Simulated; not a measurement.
# Cd12Ga18Br6, revPBE: a self-consistent calculation at fixed positions

Program: an electronic-structure code (development build), plane waves with its own PAW datasets. The cell is a slab in vacuum. It was generated, and needn't be a real material.

## Input

Lengths are in Å, energies in eV and positions fractional. Keys for the starting density, mixing and convergence are left out.

```yaml
crystal:
  lattice:
    - [5.825468, 0.0, 0.0]
    - [-0.651334, -6.016132, 0.0]
    - [0.0, 0.0, 33.063668]
  atoms:
    - { symbol: Cd, position: [0.977583, 0.275679, 0.203407] }
    - { symbol: Cd, position: [0.107032, 0.412462, 0.420923] }
    - { symbol: Cd, position: [0.214565, 0.565186, 0.639739] }
    - { symbol: Cd, position: [0.191106, 0.904186, 0.092442] }
    - { symbol: Cd, position: [0.327575, 0.076031, 0.310822] }
    - { symbol: Cd, position: [0.458712, 0.236397, 0.532723] }
    - { symbol: Cd, position: [0.456884, 0.779579, 0.186512] }
    - { symbol: Cd, position: [0.579519, 0.922375, 0.408761] }
    - { symbol: Cd, position: [0.71423, 0.056756, 0.625416] }
    - { symbol: Cd, position: [0.700604, 0.397044, 0.076956] }
    - { symbol: Cd, position: [0.81116, 0.552816, 0.302572] }
    - { symbol: Cd, position: [0.956896, 0.70654, 0.515636] }
    - { symbol: Ga, position: [0.194003, 0.269824, 0.130153] }
    - { symbol: Ga, position: [0.325214, 0.428674, 0.347778] }
    - { symbol: Ga, position: [0.4469, 0.575861, 0.571878] }
    - { symbol: Ga, position: [0.209027, 0.127527, 0.01927] }
    - { symbol: Ga, position: [0.329859, 0.256277, 0.239718] }
    - { symbol: Ga, position: [0.452411, 0.406056, 0.460278] }
    - { symbol: Ga, position: [0.555605, 0.141448, 0.191341] }
    - { symbol: Ga, position: [0.689105, 0.301935, 0.41145] }
    - { symbol: Ga, position: [0.806925, 0.452656, 0.63197] }
    - { symbol: Ga, position: [0.080213, 0.50812, 0.083542] }
    - { symbol: Ga, position: [0.209657, 0.660385, 0.303045] }
    - { symbol: Ga, position: [0.329611, 0.817542, 0.520723] }
    - { symbol: Ga, position: [0.371845, 0.460956, 0.034219] }
    - { symbol: Ga, position: [0.494324, 0.610403, 0.250142] }
    - { symbol: Ga, position: [0.62142, 0.752778, 0.474885] }
    - { symbol: Ga, position: [0.514237, 0.432636, 0.144745] }
    - { symbol: Ga, position: [0.630785, 0.601486, 0.364561] }
    - { symbol: Ga, position: [0.762152, 0.735761, 0.584205] }
    - { symbol: Br, position: [0.963851, 0.736268, 0.185863] }
    - { symbol: Br, position: [0.107342, 0.890993, 0.405365] }
    - { symbol: Br, position: [0.233926, 0.029079, 0.627797] }
    - { symbol: Br, position: [0.657521, 0.919032, 0.077932] }
    - { symbol: Br, position: [0.785476, 0.048748, 0.297634] }
    - { symbol: Br, position: [0.919588, 0.190555, 0.51201] }
kpoints:
  mp_grid: { grid: [3, 3, 1], shift: [0.5, 0.0, 0.0] }
magnetization:
  spin_polarized: false
scf:
  occupations: { method: fermi_dirac }
  lower_state_search: "off"
hamiltonian:
  pseudopotentials: { kind: paw }
  xc: revpbe
basis:
  ecutwfc: 420
```

## Result

- Free energy: -183995.4986 eV per cell, -5110.9861 eV per atom (its zero depends on the PAW datasets)
- Energy extrapolated to zero smearing: -183995.2551 eV per cell
- Valence electrons: 516
- k-points at the start of the run: 5
- Spin: not polarised

Electrons near each atom are the smooth valence density's integral over a sphere (radii in Å: Cd 1.40, Ga 1.40, Br 1.40). The spheres may overlap, only waves up to 11 Å⁻¹ are summed, and the values aren't ionic charges.

| Atom | Electrons |
|---|---|
| Cd 1 | 18.86 |
| Cd 2 | 18.85 |
| Cd 3 | 18.77 |
| Cd 4 | 18.85 |
| Cd 5 | 18.89 |
| Cd 6 | 18.88 |
| Cd 7 | 19.11 |
| Cd 8 | 19.03 |
| Cd 9 | 18.88 |
| Cd 10 | 19.03 |
| Cd 11 | 19.01 |
| Cd 12 | 19.06 |
| Ga 13 | 12.48 |
| Ga 14 | 12.62 |
| Ga 15 | 12.55 |
| Ga 16 | 11.86 |
| Ga 17 | 12.38 |
| Ga 18 | 12.34 |
| Ga 19 | 12.55 |
| Ga 20 | 12.39 |
| Ga 21 | 12.14 |
| Ga 22 | 12.53 |
| Ga 23 | 12.38 |
| Ga 24 | 12.41 |
| Ga 25 | 12.20 |
| Ga 26 | 12.27 |
| Ga 27 | 12.37 |
| Ga 28 | 12.45 |
| Ga 29 | 12.61 |
| Ga 30 | 12.59 |
| Br 31 | 6.08 |
| Br 32 | 6.08 |
| Br 33 | 6.08 |
| Br 34 | 6.06 |
| Br 35 | 6.09 |
| Br 36 | 6.10 |

Long-wave Fourier components of the smooth valence density, as its integral over the cell times exp(-iG·r), in electrons:

| h k l | d, Å | Re | Im |
|---|---|---|---|
| 0 0 1 | 33.064 | -119 | -184 |
| 0 0 2 | 16.532 | 44.0 | -96.1 |
| 0 0 3 | 11.021 | -6.14 | 0.26 |
| 0 0 4 | 8.266 | -43.6 | -42.1 |
| 0 0 5 | 6.613 | 9.88 | -40.3 |
| 0 1 0 | 6.016 | -66.7 | -10.1 |
| 0 1 1 | 5.919 | -5.26 | -13.3 |
| 0 1 -1 | 5.919 | 37.9 | -62.2 |
| 1 0 0 | 5.792 | -64.4 | -29.2 |
| 1 0 1 | 5.705 | -0.14 | -0.19 |
| 1 0 -1 | 5.705 | 56.2 | -69.3 |
| 0 1 2 | 5.653 | -10.5 | 14.5 |
| 0 1 -2 | 5.653 | 3.25 | 5.50 |
| 0 0 6 | 5.511 | -3.19 | 5.63 |

This state isn't known to be the ground state.
